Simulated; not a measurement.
# Ru2Be2As2, r2SCAN: a self-consistent calculation at fixed positions

Program: an electronic-structure code (development build), plane waves with its own PAW datasets. The cell is a known structure type with other elements put in, at an estimated volume. It was generated, and needn't be a real material.

## Input

Lengths are in Å, energies in eV and positions fractional. Keys for the starting density, mixing and convergence are left out.

```yaml
crystal:
  lattice:
    - [3.626822, 0.0, 0.0]
    - [-1.813411, 3.140922, 0.0]
    - [0.0, 0.0, 8.495497]
  atoms:
    - { symbol: Ru, position: [0.0, 0.0, 0.0] }
    - { symbol: Ru, position: [0.0, 0.0, 0.5] }
    - { symbol: Be, position: [0.3333, 0.6667, 0.75] }
    - { symbol: Be, position: [0.6666, 0.3333, 0.25] }
    - { symbol: As, position: [0.3333, 0.6667, 0.25] }
    - { symbol: As, position: [0.6666, 0.3333, 0.75] }
kpoints:
  mp_grid: { grid: [6, 6, 2], shift: [0.0, 0.0, 0.5] }
magnetization:
  spin_polarized: false
scf:
  occupations: { method: fermi_dirac }
  lower_state_search: "off"
hamiltonian:
  pseudopotentials: { kind: paw }
  xc: r2scan
basis:
  ecutwfc: 500
```

## Result

- Free energy: -21692.3787 eV per cell, -3615.3965 eV per atom (its zero depends on the PAW datasets)
- Energy extrapolated to zero smearing: -21692.2291 eV per cell
- Valence electrons: 66
- k-points at the start of the run: 13
- Spin: not polarised

Electrons near each atom are the smooth valence density's integral over a sphere (radii in Å: Ru 1.40, Be 1.31, As 1.40). The spheres may overlap, only waves up to 11 Å⁻¹ are summed, and the values aren't ionic charges.

| Atom | Electrons |
|---|---|
| Ru 1 | 14.65 |
| Ru 2 | 14.65 |
| Be 3 | 2.40 |
| Be 4 | 2.40 |
| As 5 | 14.39 |
| As 6 | 14.39 |

Long-wave Fourier components of the smooth valence density, as its integral over the cell times exp(-iG·r), in electrons:

| h k l | d, Å | Re | Im |
|---|---|---|---|
| 0 0 2 | 4.248 | -1.73 | 0.00 |
| 0 1 0 | 3.141 | 9.09 | 0.00 |
| 1 0 0 | 3.141 | 9.08 | 0.00 |
| 1 -1 0 | 3.141 | 9.08 | 0.00 |
| 0 1 1 | 2.946 | 16.3 | 0.00 |
| 0 1 -1 | 2.946 | -16.3 | 0.00 |
| 1 0 1 | 2.946 | -16.3 | -0.01 |
| 1 0 -1 | 2.946 | 16.3 | 0.01 |
| 1 -1 1 | 2.946 | 16.3 | 0.01 |
| 1 -1 -1 | 2.946 | -16.3 | -0.01 |
| 0 1 2 | 2.526 | 25.3 | 0.00 |
| 0 1 -2 | 2.526 | 25.3 | 0.00 |
| 1 0 2 | 2.526 | 25.3 | 0.00 |
| 1 0 -2 | 2.526 | 25.3 | 0.00 |

This state isn't known to be the ground state.
